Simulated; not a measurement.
# Cu7Te2Ni2, PBE with spin-orbit coupling: a self-consistent calculation at fixed positions

Program: an electronic-structure code (development build), plane waves with its own PAW datasets. The cell is a known structure type with other elements put in, at an estimated volume. It was generated, and needn't be a real material.

## Input

Lengths are in Å, energies in eV and positions fractional. Keys for the starting density, mixing and convergence are left out.

```yaml
crystal:
  lattice:
    - [0.0, 3.343044, 0.0]
    - [6.683562, -1.671522, 4.110532]
    - [6.683562, 1.671522, -4.110532]
  atoms:
    - { symbol: Cu, position: [0.3195, 0.8195, 0.1805] }
    - { symbol: Cu, position: [0.94043, 0.12545, 0.24459] }
    - { symbol: Cu, position: [0.94043, 0.75541, 0.87455] }
    - { symbol: Cu, position: [0.58675, 0.73215, 0.55865] }
    - { symbol: Cu, position: [0.58675, 0.44135, 0.26785] }
    - { symbol: Cu, position: [0.73555, 0.10356, 0.63246] }
    - { symbol: Cu, position: [0.73555, 0.36754, 0.89644] }
    - { symbol: Te, position: [0.0836, 0.0836, 0.9164] }
    - { symbol: Te, position: [0.9824, 0.4824, 0.5176] }
    - { symbol: Ni, position: [0.2472, 0.985, 0.4906] }
    - { symbol: Ni, position: [0.2472, 0.5094, 0.015] }
kpoints:
  mp_grid: { grid: [6, 3, 3], shift: [0.0, 0.5, 0.5] }
magnetization:
  noncollinear: true
  spin_orbit: true
scf:
  occupations: { method: fermi_dirac, width: 0.012 }
hamiltonian:
  pseudopotentials: { kind: paw_fr }
  xc: pbe
basis:
  ecutwfc: 420
```

## Result

- Free energy: -72019.9631 eV per cell, -6547.2694 eV per atom (its zero depends on the PAW datasets)
- Energy extrapolated to zero smearing: -72019.9609 eV per cell
- Valence electrons: 201
- k-points at the start of the run: 20
- Spin: spinor wavefunctions, with every site's spin moment under 0.01 μB

Electrons near each atom are the smooth valence density's integral over a sphere (radii in Å: Cu 1.40, Te 1.40, Ni 1.38). The spheres may overlap, only waves up to 11 Å⁻¹ are summed, and the values aren't ionic charges.

| Atom | Electrons |
|---|---|
| Cu 1 | 18.22 |
| Cu 2 | 18.36 |
| Cu 3 | 18.36 |
| Cu 4 | 18.37 |
| Cu 5 | 18.37 |
| Cu 6 | 18.50 |
| Cu 7 | 18.50 |
| Te 8 | 14.17 |
| Te 9 | 14.19 |
| Ni 10 | 17.63 |
| Ni 11 | 17.63 |

Long-wave Fourier components of the smooth valence density, as its integral over the cell times exp(-iG·r), in electrons:

| h k l | d, Å | Re | Im |
|---|---|---|---|
| 0 0 1 | 7.003 | 2.42 | -2.63 |
| 0 1 0 | 7.003 | 2.42 | 2.63 |
| 0 1 1 | 6.684 | -24.2 | 0.00 |
| 0 1 -1 | 4.111 | -17.1 | -8.73 |
| 0 1 2 | 3.917 | 0.30 | 0.30 |
| 0 2 1 | 3.917 | 0.30 | -0.30 |
| 0 0 2 | 3.501 | 17.9 | 0.94 |
| 0 2 0 | 3.501 | 17.9 | -0.94 |
| 0 2 2 | 3.342 | 4.53 | 0.00 |
| 1 0 1 | 3.243 | -7.20 | 0.00 |
| 1 -1 0 | 3.243 | -7.20 | 0.00 |
| 1 0 0 | 3.097 | 11.7 | 10.8 |
| 1 -1 1 | 3.097 | 11.7 | -10.8 |
| 1 0 2 | 2.810 | -1.66 | 3.50 |

This state isn't known to be the ground state.
